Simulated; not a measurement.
# Ni3La, PBE with spin-orbit coupling: a self-consistent calculation at fixed positions

Program: an electronic-structure code (development build), plane waves with its own PAW datasets. The cell is a known structure type with other elements put in, at an estimated volume. It was generated, and needn't be a real material.

## Input

Lengths are in Å, energies in eV and positions fractional. Keys for the starting density, mixing and convergence are left out.

```yaml
crystal:
  lattice:
    - [3.919904, 0.0, 0.0]
    - [0.0, 3.919904, 0.0]
    - [0.0, 0.0, 3.919904]
  atoms:
    - { symbol: Ni, position: [0.0, 0.5, 0.5] }
    - { symbol: Ni, position: [0.5, 0.0, 0.5] }
    - { symbol: Ni, position: [0.5, 0.5, 0.0] }
    - { symbol: La, position: [0.0, 0.0, 0.0] }
kpoints:
  mp_grid: { grid: [5, 5, 5], shift: [0.5, 0.5, 0.5] }
magnetization:
  noncollinear: true
  spin_orbit: true
scf:
  occupations: { method: gaussian, width: 0.2926 }
hamiltonian:
  pseudopotentials: { kind: paw_fr }
  xc: pbe
basis:
  ecutwfc: 420
```

## Result

- Free energy: -23775.8086 eV per cell, -5943.9522 eV per atom (its zero depends on the PAW datasets)
- Energy extrapolated to zero smearing: -23775.7525 eV per cell
- Valence electrons: 65
- k-points at the start of the run: 10
- Spin: spinor wavefunctions, with every site's spin moment under 0.01 μB

Electrons near each atom are the smooth valence density's integral over a sphere (radii in Å: Ni 1.38, La 1.40). The spheres may overlap, only waves up to 11 Å⁻¹ are summed, and the values aren't ionic charges.

| Atom | Electrons |
|---|---|
| Ni 1 | 17.61 |
| Ni 2 | 17.61 |
| Ni 3 | 17.61 |
| La 4 | 8.59 |

Long-wave Fourier components of the smooth valence density, as the integral over the cell of the density times exp(-iG·r), in electrons:

| h k l | d, Å | Re | Im |
|---|---|---|---|
| 0 0 1 | 3.920 | -9.23 | 0.00 |
| 0 1 0 | 3.920 | -9.23 | 0.00 |
| 1 0 0 | 3.920 | -9.23 | 0.00 |
| 0 1 1 | 2.772 | -9.59 | 0.00 |
| 0 1 -1 | 2.772 | -9.59 | 0.00 |
| 1 0 1 | 2.772 | -9.59 | 0.00 |
| 1 0 -1 | 2.772 | -9.59 | 0.00 |
| 1 1 0 | 2.772 | -9.59 | 0.00 |
| 1 -1 0 | 2.772 | -9.59 | 0.00 |
| 1 1 1 | 2.263 | 36.7 | 0.00 |
| 1 1 -1 | 2.263 | 36.7 | 0.00 |
| 1 -1 1 | 2.263 | 36.7 | 0.00 |
| 1 -1 -1 | 2.263 | 36.7 | 0.00 |
| 0 0 2 | 1.960 | 32.2 | 0.00 |

This state isn't known to be the ground state.
